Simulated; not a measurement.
# H4Hf2, r2SCAN: a self-consistent calculation at fixed positions

Program: an electronic-structure code (development build), plane waves with its own PAW datasets. The cell is strained, with displaced atoms. It was generated, and needn't be a real material.

## Input

Lengths are in Å, energies in eV and positions fractional. Keys for the starting density, mixing and convergence are left out.

```yaml
crystal:
  lattice:
    - [0.050151, 3.220733, 4.29191]
    - [1.849161, -1.652535, 2.199583]
    - [1.820079, 1.663069, -2.167988]
  atoms:
    - { symbol: H, position: [0.363965, 0.86093, 0.092586] }
    - { symbol: H, position: [0.849987, 0.396775, 0.614392] }
    - { symbol: H, position: [0.125087, 0.633071, 0.388746] }
    - { symbol: H, position: [0.620768, 0.139968, 0.798025] }
    - { symbol: Hf, position: [0.996155, 0.01063, 0.063592] }
    - { symbol: Hf, position: [0.533492, 0.521765, 0.538716] }
kpoints:
  mp_grid: { grid: [4, 6, 6], shift: [0.0, 0.0, 0.0] }
magnetization:
  spin_polarized: false
scf:
  occupations: { method: fermi_dirac, width: 0.0459 }
  lower_state_search: "off"
hamiltonian:
  pseudopotentials: { kind: paw }
  xc: r2scan
basis:
  ecutwfc: 500
```

## Result

- Free energy: -31531.6557 eV per cell, -5255.2760 eV per atom (its zero depends on the PAW datasets)
- Energy extrapolated to zero smearing: -31531.6524 eV per cell
- Valence electrons: 56
- k-points at the start of the run: 76
- Spin: not polarised

Electrons near each atom are the smooth valence density's integral over a sphere (radii in Å: H 0.66, Hf 1.40). The spheres may overlap, only waves up to 11 Å⁻¹ are summed, and the values aren't ionic charges.

| Atom | Electrons |
|---|---|
| H 1 | 0.74 |
| H 2 | 0.84 |
| H 3 | 0.75 |
| H 4 | 0.81 |
| Hf 5 | 24.17 |
| Hf 6 | 24.38 |

Long-wave Fourier components of the smooth valence density, as its integral over the cell times exp(-iG·r), in electrons:

| h k l | d, Å | Re | Im |
|---|---|---|---|
| 1 0 0 | 5.160 | 0.39 | 5.25 |
| 0 1 0 | 3.020 | -0.04 | 1.32 |
| 0 0 1 | 3.004 | -1.16 | -2.29 |
| 1 1 0 | 2.824 | 32.6 | -6.44 |
| 1 0 -1 | 2.774 | 31.7 | 7.30 |
| 1 1 -1 | 2.662 | -0.76 | 6.93 |
| 0 1 -1 | 2.637 | 30.5 | 6.97 |
| 2 0 0 | 2.580 | 29.3 | -5.64 |
| 1 0 1 | 2.448 | 25.1 | -12.6 |
| 1 -1 0 | 2.432 | 27.2 | -0.05 |
| 2 1 -1 | 2.164 | 22.9 | 1.01 |
| 2 1 0 | 2.150 | 1.99 | 6.71 |
| 1 -1 1 | 2.124 | 0.40 | 0.05 |
| 2 0 -1 | 2.112 | -1.13 | 8.20 |

This state isn't known to be the ground state.
